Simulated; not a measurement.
# Mg6Ir2, a composed functional: a self-consistent calculation at fixed positions

Program: an electronic-structure code (development build), plane waves with its own PAW datasets. The cell matches entry 1523606 of the Crystallography Open Database, at 0.987 times its volume per atom.

## Input

Lengths are in Å, energies in eV and positions fractional. Keys for the starting density, mixing and convergence are left out.

```yaml
crystal:
  lattice:
    - [4.52905, 0.0, 0.0]
    - [-2.264525, 3.922273, 0.0]
    - [0.0, 0.0, 8.192911]
  atoms:
    - { symbol: Mg, position: [0.3333, 0.6667, 0.583] }
    - { symbol: Mg, position: [0.6666, 0.3333, 0.083] }
    - { symbol: Mg, position: [0.3333, 0.6667, 0.917] }
    - { symbol: Mg, position: [0.6667, 0.3334, 0.417] }
    - { symbol: Mg, position: [0.0, 0.0, 0.25] }
    - { symbol: Mg, position: [0.0, 0.0, 0.75] }
    - { symbol: Ir, position: [0.3333, 0.6667, 0.25] }
    - { symbol: Ir, position: [0.6666, 0.3333, 0.75] }
kpoints:
  mp_grid: { grid: [3, 3, 1], shift: [0, 0, 0] }
magnetization:
  spin_polarized: false
scf:
  occupations: { method: fermi_dirac }
hamiltonian:
  pseudopotentials: { kind: paw }
  xc: { exchange: pbe, correlation: pbe, exx: { coeff: 0.125 } }
basis:
  ecutwfc: 420
```

## Result

The hybrid ran on the mesh above. Its free energy and density were then corrected to a 5×5×3 mesh, by adding the change that a PBE run showed between the two meshes.

- Free energy: -35416.1765 eV per cell, -4427.0221 eV per atom (its zero depends on the PAW datasets)
- Valence electrons: 94
- k-points at the start of the run: 5
- Spin: not polarised

Electrons near each atom are the smooth valence density's integral over a sphere (radii in Å: Mg 1.40, Ir 1.40). The spheres may overlap, only waves up to 11 Å⁻¹ are summed, and the values aren't ionic charges.

| Atom | Electrons |
|---|---|
| Mg 1 | 9.08 |
| Mg 2 | 9.08 |
| Mg 3 | 9.08 |
| Mg 4 | 9.08 |
| Mg 5 | 9.24 |
| Mg 6 | 9.24 |
| Ir 7 | 16.03 |
| Ir 8 | 16.03 |

Long-wave Fourier components of the smooth valence density, as its integral over the cell times exp(-iG·r), in electrons:

| h k l | d, Å | Re | Im |
|---|---|---|---|
| 0 0 2 | 4.096 | -25.5 | 0.00 |
| 0 1 0 | 3.922 | -12.5 | 0.00 |
| 1 0 0 | 3.922 | -12.5 | -0.01 |
| 1 -1 0 | 3.922 | -12.5 | -0.01 |
| 0 1 1 | 3.538 | 6.90 | 0.00 |
| 0 1 -1 | 3.538 | -6.89 | 0.00 |
| 1 0 1 | 3.538 | -6.89 | -0.01 |
| 1 0 -1 | 3.538 | 6.88 | 0.00 |
| 1 -1 1 | 3.538 | 6.89 | 0.00 |
| 1 -1 -1 | 3.538 | -6.89 | 0.00 |
| 0 1 2 | 2.833 | -11.4 | 0.00 |
| 0 1 -2 | 2.833 | -11.4 | 0.00 |
| 1 0 2 | 2.833 | -11.4 | 0.01 |
| 1 0 -2 | 2.833 | -11.4 | 0.00 |

This state isn't known to be the ground state.
